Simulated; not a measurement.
# MgBr2, a composed functional: a self-consistent calculation at fixed positions

Program: an electronic-structure code (development build), plane waves with its own PAW datasets. The cell is a known structure type with other elements put in, then strained and with its atoms displaced. It was generated, and needn't be a real material.

## Input

Lengths are in Å, energies in eV and positions fractional. Keys for the starting density, mixing and convergence are left out.

```yaml
crystal:
  lattice:
    - [3.992699, -0.079419, -0.097836]
    - [-2.065129, 3.334001, 0.060639]
    - [-0.158535, 0.021931, 6.262289]
  atoms:
    - { symbol: Mg, position: [0.007663, 0.988675, 0.993755] }
    - { symbol: Br, position: [0.322083, 0.63552, 0.258694] }
    - { symbol: Br, position: [0.681957, 0.342275, 0.742254] }
kpoints:
  mp_grid: { grid: [5, 6, 3], shift: [0.0, 0.5, 0.5] }
magnetization:
  spin_polarized: false
scf:
  occupations: { method: fermi_dirac }
  lower_state_search: "off"
hamiltonian:
  pseudopotentials: { kind: paw }
  xc: { exchange: { b88: 0.49, slater: 0.51 }, correlation: lyp }
basis:
  ecutwfc: 420
```

## Result

- Free energy: -7358.4464 eV per cell, -2452.8155 eV per atom (its zero depends on the PAW datasets)
- Energy extrapolated to zero smearing: -7358.4464 eV per cell
- Valence electrons: 24
- k-points at the start of the run: 45
- Spin: not polarised

Electrons near each atom are the smooth valence density's integral over a sphere (radii in Å: Mg 1.40, Br 1.40). The spheres may overlap, only waves up to 11 Å⁻¹ are summed, and the values aren't ionic charges.

| Atom | Electrons |
|---|---|
| Mg 1 | 8.78 |
| Br 2 | 6.06 |
| Br 3 | 6.08 |

Long-wave Fourier components of the smooth valence density, as its integral over the cell times exp(-iG·r), in electrons:

| h k l | d, Å | Re | Im |
|---|---|---|---|
| 0 0 1 | 6.256 | 8.23 | 0.33 |
| 1 -1 0 | 3.473 | 4.03 | -0.61 |
| 1 0 0 | 3.351 | 4.42 | -0.32 |
| 0 1 0 | 3.292 | 3.21 | 0.23 |
| 0 0 2 | 3.128 | 0.99 | 0.60 |
| 1 -1 -1 | 3.098 | 1.74 | -0.71 |
| 1 0 -1 | 3.003 | 12.3 | -0.67 |
| 1 -1 1 | 2.979 | 12.1 | -1.00 |
| 0 1 1 | 2.920 | 11.3 | 1.06 |
| 1 0 1 | 2.907 | 2.16 | 0.01 |
| 0 1 -1 | 2.907 | 2.79 | -0.08 |
| 1 -1 -2 | 2.380 | 7.87 | -1.37 |
| 1 0 -2 | 2.332 | 7.34 | -0.81 |
| 0 1 2 | 2.274 | 7.60 | 1.02 |

This state isn't known to be the ground state.
